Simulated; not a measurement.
# Ru4In6K, a composed functional: a self-consistent calculation at fixed positions

Program: an electronic-structure code (development build), plane waves with its own PAW datasets. The cell is a known structure type with other elements put in, then strained and with its atoms displaced. It was generated, and needn't be a real material.

## Input

Lengths are in Å, energies in eV and positions fractional. Keys for the starting density, mixing and convergence are left out.

```yaml
crystal:
  lattice:
    - [7.990646, 0.117955, 0.024303]
    - [-3.893171, 6.652393, -0.156665]
    - [0.013394, -0.091968, 4.516074]
  atoms:
    - { symbol: Ru, position: [0.274655, 0.682341, 0.91436] }
    - { symbol: Ru, position: [0.820861, 0.217556, 0.527447] }
    - { symbol: Ru, position: [0.401486, 0.23999, 0.49984] }
    - { symbol: Ru, position: [0.79627, 0.572855, 0.458343] }
    - { symbol: In, position: [0.160888, 0.734439, 0.399239] }
    - { symbol: In, position: [0.63373, 0.867336, 0.476044] }
    - { symbol: In, position: [0.190827, 0.352978, 0.538426] }
    - { symbol: In, position: [0.54178, 0.481, 0.956436] }
    - { symbol: In, position: [0.978373, 0.508345, 0.045763] }
    - { symbol: In, position: [0.477209, 0.035005, 0.018826] }
    - { symbol: K, position: [0.026744, 0.008604, 0.059689] }
kpoints:
  mp_grid: { grid: [3, 3, 4], shift: [0.5, 0.0, 0.0] }
magnetization:
  spin_polarized: false
scf:
  occupations: { method: fermi_dirac, width: 0.0115 }
  lower_state_search: "off"
hamiltonian:
  pseudopotentials: { kind: paw }
  xc: { exchange: b88, correlation: vwn5 }
basis:
  ecutwfc: 420
```

## Result

- Free energy: -59372.1358 eV per cell, -5397.4669 eV per atom (its zero depends on the PAW datasets)
- Energy extrapolated to zero smearing: -59372.1336 eV per cell
- Valence electrons: 151
- k-points at the start of the run: 19
- Spin: not polarised

Electrons near each atom are the smooth valence density's integral over a sphere (radii in Å: Ru 1.40, In 1.40, K 1.40). The spheres may overlap, only waves up to 11 Å⁻¹ are summed, and the values aren't ionic charges.

| Atom | Electrons |
|---|---|
| Ru 1 | 15.75 |
| Ru 2 | 15.15 |
| Ru 3 | 15.30 |
| Ru 4 | 15.11 |
| In 5 | 12.08 |
| In 6 | 11.62 |
| In 7 | 11.92 |
| In 8 | 11.53 |
| In 9 | 12.29 |
| In 10 | 11.62 |
| K 11 | 7.93 |

Long-wave Fourier components of the smooth valence density, as its integral over the cell times exp(-iG·r), in electrons:

| h k l | d, Å | Re | Im |
|---|---|---|---|
| 1 0 0 | 6.955 | -4.41 | -6.09 |
| 1 -1 0 | 6.773 | -20.2 | -5.20 |
| 0 1 0 | 6.705 | -19.2 | -1.99 |
| 0 0 1 | 4.513 | -18.9 | -3.37 |
| 2 -1 0 | 3.994 | -10.3 | 9.71 |
| 1 1 0 | 3.952 | -6.52 | 6.45 |
| 1 -2 0 | 3.852 | -1.19 | 28.1 |
| 0 1 -1 | 3.819 | -6.01 | 21.6 |
| 1 0 -1 | 3.813 | -9.28 | -7.27 |
| 1 -1 1 | 3.804 | -20.2 | -0.08 |
| 1 0 1 | 3.759 | 0.28 | -23.3 |
| 1 -1 -1 | 3.709 | 0.88 | -4.49 |
| 0 1 1 | 3.673 | 5.79 | 13.0 |
| 2 0 0 | 3.478 | -4.84 | 5.01 |

This state isn't known to be the ground state.
